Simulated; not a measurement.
# N2SbTh2, PBE: a self-consistent calculation at fixed positions

Program: an electronic-structure code (development build), plane waves with its own PAW datasets. The cell is disordered. It was generated, and needn't be a real material.

## Input

Lengths are in Å, energies in eV and positions fractional. Keys for the starting density, mixing and convergence are left out.

```yaml
crystal:
  lattice:
    - [4.931811, -1.006438, 0.279149]
    - [-1.350732, 5.169117, -0.077856]
    - [0.566757, 0.192431, 5.13141]
  atoms:
    - { symbol: "N", position: [0.329473, 0.684567, 0.06421] }
    - { symbol: "N", position: [0.975511, 0.670177, 0.281037] }
    - { symbol: Sb, position: [0.029075, 0.769392, 0.806404] }
    - { symbol: Th, position: [0.403958, 0.426364, 0.613579] }
    - { symbol: Th, position: [0.816641, 0.108188, 0.229787] }
kpoints:
  mp_grid: { grid: [4, 4, 4], shift: [0.5, 0.0, 0.5] }
magnetization:
  spin_polarized: false
scf:
  occupations: { method: fermi_dirac }
  lower_state_search: "off"
hamiltonian:
  pseudopotentials: { kind: paw }
  xc: pbe
basis:
  ecutwfc: 420
```

## Result

- Free energy: -33717.2916 eV per cell, -6743.4583 eV per atom (its zero depends on the PAW datasets)
- Energy extrapolated to zero smearing: -33717.1989 eV per cell
- Valence electrons: 49
- k-points at the start of the run: 32
- Spin: not polarised

Electrons near each atom are the smooth valence density's integral over a sphere (radii in Å: N 1.02, Sb 1.40, Th 1.40). The spheres may overlap, only waves up to 11 Å⁻¹ are summed, and the values aren't ionic charges.

| Atom | Electrons |
|---|---|
| N 1 | 4.52 |
| N 2 | 4.52 |
| Sb 3 | 13.12 |
| Th 4 | 8.51 |
| Th 5 | 8.45 |

Long-wave Fourier components of the smooth valence density, as its integral over the cell times exp(-iG·r), in electrons:

| h k l | d, Å | Re | Im |
|---|---|---|---|
| 0 0 1 | 5.091 | 2.53 | 2.83 |
| 0 1 0 | 4.783 | -3.17 | 11.6 |
| 1 0 0 | 4.458 | 10.6 | -2.77 |
| 1 -1 0 | 4.376 | 0.29 | -4.56 |
| 1 0 1 | 3.677 | 12.5 | 0.48 |
| 0 1 1 | 3.615 | -3.10 | 3.86 |
| 1 -1 1 | 3.500 | 5.44 | 6.18 |
| 0 1 -1 | 3.370 | 9.13 | 9.88 |
| 1 -1 -1 | 3.163 | -15.1 | -5.04 |
| 1 0 -1 | 3.103 | -2.48 | -3.18 |
| 1 1 0 | 2.713 | 7.73 | 13.6 |
| 1 -2 0 | 2.658 | -12.0 | 5.03 |
| 1 1 1 | 2.551 | -1.98 | 1.46 |
| 0 0 2 | 2.546 | -8.72 | 0.80 |

This state isn't known to be the ground state.
